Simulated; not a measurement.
# CH4, a composed functional: a self-consistent calculation at fixed positions

Program: an electronic-structure code (development build), plane waves with its own PAW datasets. The system is an isolated atom, molecule or cluster in a periodic box.

## Input

Lengths are in Å, energies in eV and positions fractional. Keys for the starting density, mixing and convergence are left out.

```yaml
crystal:
  lattice:
    - [13.187737, 0.0, 0.0]
    - [0.0, 12.994734, 0.0]
    - [0.0, 0.0, 12.9437]
  atoms:
    - { symbol: C, position: [0.50946045, 0.513861522, 0.476079727] }
    - { symbol: H, position: [0.4325245, 0.548793077, 0.48477294] }
    - { symbol: H, position: [0.5674755, 0.561051473, 0.440679206] }
    - { symbol: H, position: [0.544243469, 0.502185435, 0.559320794] }
    - { symbol: H, position: [0.506515612, 0.438948527, 0.444962474] }
kpoints:
  mp_grid: { grid: [1, 1, 1], shift: [0.0, 0.0, 0.0] }
magnetization:
  spin_polarized: false
scf:
  occupations: { method: fermi_dirac }
  lower_state_search: "off"
hamiltonian:
  pseudopotentials: { kind: paw }
  xc: { exchange: r2scan, correlation: pbe }
basis:
  ecutwfc: 500
```

## Result

- Free energy: -317.0082 eV per cell, -63.4016 eV per atom (its zero depends on the PAW datasets)
- Energy extrapolated to zero smearing: -317.0082 eV per cell
- Valence electrons: 8
- k-points at the start of the run: 1
- Spin: not polarised

Electrons near each atom are the smooth valence density's integral over a sphere (radii in Å: C 1.06, H 0.66). The spheres may overlap, only waves up to 11 Å⁻¹ are summed, and the values aren't ionic charges.

| Atom | Electrons |
|---|---|
| C 1 | 4.54 |
| H 2 | 0.84 |
| H 3 | 0.89 |
| H 4 | 0.78 |
| H 5 | 0.93 |

Long-wave Fourier components of the smooth valence density, as its integral over the cell times exp(-iG·r), in electrons:

| h k l | d, Å | Re | Im |
|---|---|---|---|
| 1 0 0 | 13.188 | -7.60 | 0.54 |
| 0 1 0 | 12.995 | -7.60 | 0.65 |
| 0 0 1 | 12.944 | -7.55 | -1.00 |
| 1 1 0 | 9.256 | 7.19 | -1.09 |
| 1 -1 0 | 9.256 | 7.26 | 0.07 |
| 1 0 1 | 9.238 | 7.23 | 0.48 |
| 1 0 -1 | 9.238 | 7.12 | -1.43 |
| 0 1 1 | 9.171 | 7.26 | 0.31 |
| 0 1 -1 | 9.171 | 7.09 | -1.55 |
| 1 1 1 | 7.529 | -6.92 | 0.16 |
| 1 1 -1 | 7.529 | -6.68 | 1.87 |
| 1 -1 1 | 7.529 | -6.83 | -1.02 |
| 1 -1 -1 | 7.529 | -6.88 | 0.81 |
| 2 0 0 | 6.594 | 6.51 | -0.97 |

This state isn't known to be the ground state.
